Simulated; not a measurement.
# Ho2CaOsO6, r2SCAN: a self-consistent calculation at fixed positions

Program: an electronic-structure code (development build), plane waves with its own PAW datasets. The cell is a known structure type with other elements put in, at an estimated volume. It was generated, and needn't be a real material.

## Input

Lengths are in Å, energies in eV and positions fractional. Keys for the starting density, mixing and convergence are left out.

```yaml
crystal:
  lattice:
    - [0.0, 4.001269, 4.001269]
    - [4.001269, 0.0, 4.001269]
    - [4.001269, 4.001269, 0.0]
  atoms:
    - { symbol: Ho, position: [0.25, 0.25, 0.25] }
    - { symbol: Ho, position: [0.75, 0.75, 0.75] }
    - { symbol: Ca, position: [0.5, 0.5, 0.5] }
    - { symbol: Os, position: [0.0, 0.0, 0.0] }
    - { symbol: O, position: [0.767, 0.233, 0.233] }
    - { symbol: O, position: [0.233, 0.767, 0.233] }
    - { symbol: O, position: [0.233, 0.767, 0.767] }
    - { symbol: O, position: [0.767, 0.233, 0.767] }
    - { symbol: O, position: [0.233, 0.233, 0.767] }
    - { symbol: O, position: [0.767, 0.767, 0.233] }
kpoints:
  mp_grid: { grid: [4, 4, 4], shift: [0.0, 0.0, 0.0] }
magnetization:
  spin_polarized: false
scf:
  occupations: { method: gaussian, width: 0.0143 }
  lower_state_search: standard
hamiltonian:
  pseudopotentials: { kind: paw }
  xc: r2scan
basis:
  ecutwfc: 500
```

## Result

- Free energy: -39293.9373 eV per cell, -3929.3937 eV per atom (its zero depends on the PAW datasets)
- Energy extrapolated to zero smearing: -39293.9319 eV per cell
- Valence electrons: 104
- k-points at the start of the run: 36 (the crystal's symmetry wasn't imposed)
- Spin: not polarised

Electrons near each atom are the smooth valence density's integral over a sphere (radii in Å: Ho 1.40, Ca 1.40, Os 1.40, O 0.95). The spheres may overlap, only waves up to 11 Å⁻¹ are summed, and the values aren't ionic charges.

| Atom | Electrons |
|---|---|
| Ho 1 | 18.71 |
| Ho 2 | 18.71 |
| Ca 3 | 9.25 |
| Os 4 | 16.56 |
| O 5 | 5.80 |
| O 6 | 5.80 |
| O 7 | 5.80 |
| O 8 | 5.80 |
| O 9 | 5.80 |
| O 10 | 5.80 |

Long-wave Fourier components of the smooth valence density, as its integral over the cell times exp(-iG·r), in electrons:

| h k l | d, Å | Re | Im |
|---|---|---|---|
| 0 0 1 | 4.620 | 7.94 | 0.00 |
| 0 1 0 | 4.620 | 7.94 | 0.00 |
| 1 0 0 | 4.620 | 7.94 | 0.00 |
| 1 1 1 | 4.620 | 7.94 | 0.00 |
| 0 1 1 | 4.001 | -2.91 | 0.00 |
| 1 0 1 | 4.001 | -2.91 | 0.00 |
| 1 1 0 | 4.001 | -2.91 | 0.00 |
| 0 1 -1 | 2.829 | 31.6 | 0.00 |
| 1 0 -1 | 2.829 | 31.6 | 0.00 |
| 1 1 2 | 2.829 | 31.6 | 0.00 |
| 1 2 1 | 2.829 | 31.6 | 0.00 |
| 1 -1 0 | 2.829 | 31.6 | 0.00 |
| 2 1 1 | 2.829 | 31.6 | 0.00 |
| 0 1 2 | 2.413 | 1.52 | 0.00 |

This state isn't known to be the ground state.
